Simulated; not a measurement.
# GdO4BrBi2, PBE +U: a self-consistent calculation at fixed positions

Program: an electronic-structure code (development build), plane waves with its own PAW datasets. The cell is a known structure type with other elements put in, at an estimated volume. It was generated, and needn't be a real material.

## Input

Lengths are in Å, energies in eV and positions fractional. Keys for the starting density, mixing and convergence are left out.

```yaml
crystal:
  lattice:
    - [3.869474, 0.0, 0.0]
    - [0.0, 3.869474, 0.0]
    - [0.0, 0.0, 9.132022]
  atoms:
    - { symbol: Gd, position: [0.0, 0.0, 0.0] }
    - { symbol: O, position: [0.5, 0.0, 0.846] }
    - { symbol: O, position: [0.0, 0.5, 0.846] }
    - { symbol: O, position: [0.5, 0.0, 0.154] }
    - { symbol: O, position: [0.0, 0.5, 0.154] }
    - { symbol: Br, position: [0.0, 0.0, 0.5] }
    - { symbol: Bi, position: [0.5, 0.5, 0.7271] }
    - { symbol: Bi, position: [0.5, 0.5, 0.2729] }
kpoints:
  mp_grid: { grid: [5, 5, 2], shift: [0.0, 0.0, 0.5] }
magnetization:
  spin_polarized: true
  magnetic_field: 26.93
scf:
  occupations: { method: methfessel_paxton, width: 0.0168 }
hamiltonian:
  pseudopotentials: { kind: paw }
  xc: pbe
  hubbard:
    projectors: all-electron-ortho-atomic
    sites: [{ species: Gd, l: f, u_eff: 2.96 }]
basis:
  ecutwfc: 420
```

## Result

- Free energy: -39183.6750 eV per cell, -4897.9594 eV per atom (its zero depends on the PAW datasets)
- Energy extrapolated to zero smearing: -39183.6750 eV per cell
- Valence electrons: 79
- k-points at the start of the run: 25 (the crystal's symmetry wasn't imposed)
- Spin: collinear
- Total spin moment of the cell: about 7.0 μB

Electrons near each atom are the smooth valence density's integral over a sphere (radii in Å: Gd 1.40, O 0.95, Br 1.40, Bi 1.40). The spheres may overlap, only waves up to 11 Å⁻¹ are summed, and the values aren't ionic charges. The spin moments are the program's own, from other spheres that don't overlap.

| Atom | Electrons | Spin moment, μB |
|---|---|---|
| Gd 1 | 15.77 | 6.86 |
| O 2 | 5.72 | 0.00 |
| O 3 | 5.72 | 0.00 |
| O 4 | 5.72 | 0.00 |
| O 5 | 5.72 | 0.00 |
| Br 6 | 6.08 | 0.00 |
| Bi 7 | 12.77 | 0.00 |
| Bi 8 | 12.77 | 0.00 |

Eigenvalues of the Hubbard occupation matrices (spin up; spin down):

- Gd 1 4f: 1.00 1.00 1.00 1.00 1.00 1.00 1.00; 0.01 0.01 0.01 0.01 0.01 0.01 0.03

Long-wave Fourier components of the smooth valence density, as its integral over the cell times exp(-iG·r), in electrons:

| h k l | d, Å | Re | Im |
|---|---|---|---|
| 0 0 1 | 9.132 | 19.6 | 0.00 |
| 0 0 2 | 4.566 | -9.99 | 0.00 |
| 0 1 0 | 3.869 | -2.73 | 0.00 |
| 1 0 0 | 3.869 | -2.73 | 0.00 |
| 0 1 1 | 3.563 | 10.9 | 0.00 |
| 0 1 -1 | 3.563 | 10.9 | 0.00 |
| 1 0 1 | 3.563 | 10.9 | 0.00 |
| 1 0 -1 | 3.563 | 10.9 | 0.00 |
| 0 0 3 | 3.044 | -3.46 | 0.00 |
| 0 1 2 | 2.952 | 27.9 | 0.00 |
| 0 1 -2 | 2.952 | 27.9 | 0.00 |
| 1 0 2 | 2.952 | 27.9 | 0.00 |
| 1 0 -2 | 2.952 | 27.9 | 0.00 |
| 1 1 0 | 2.736 | 9.09 | 0.00 |

This state isn't known to be the ground state.
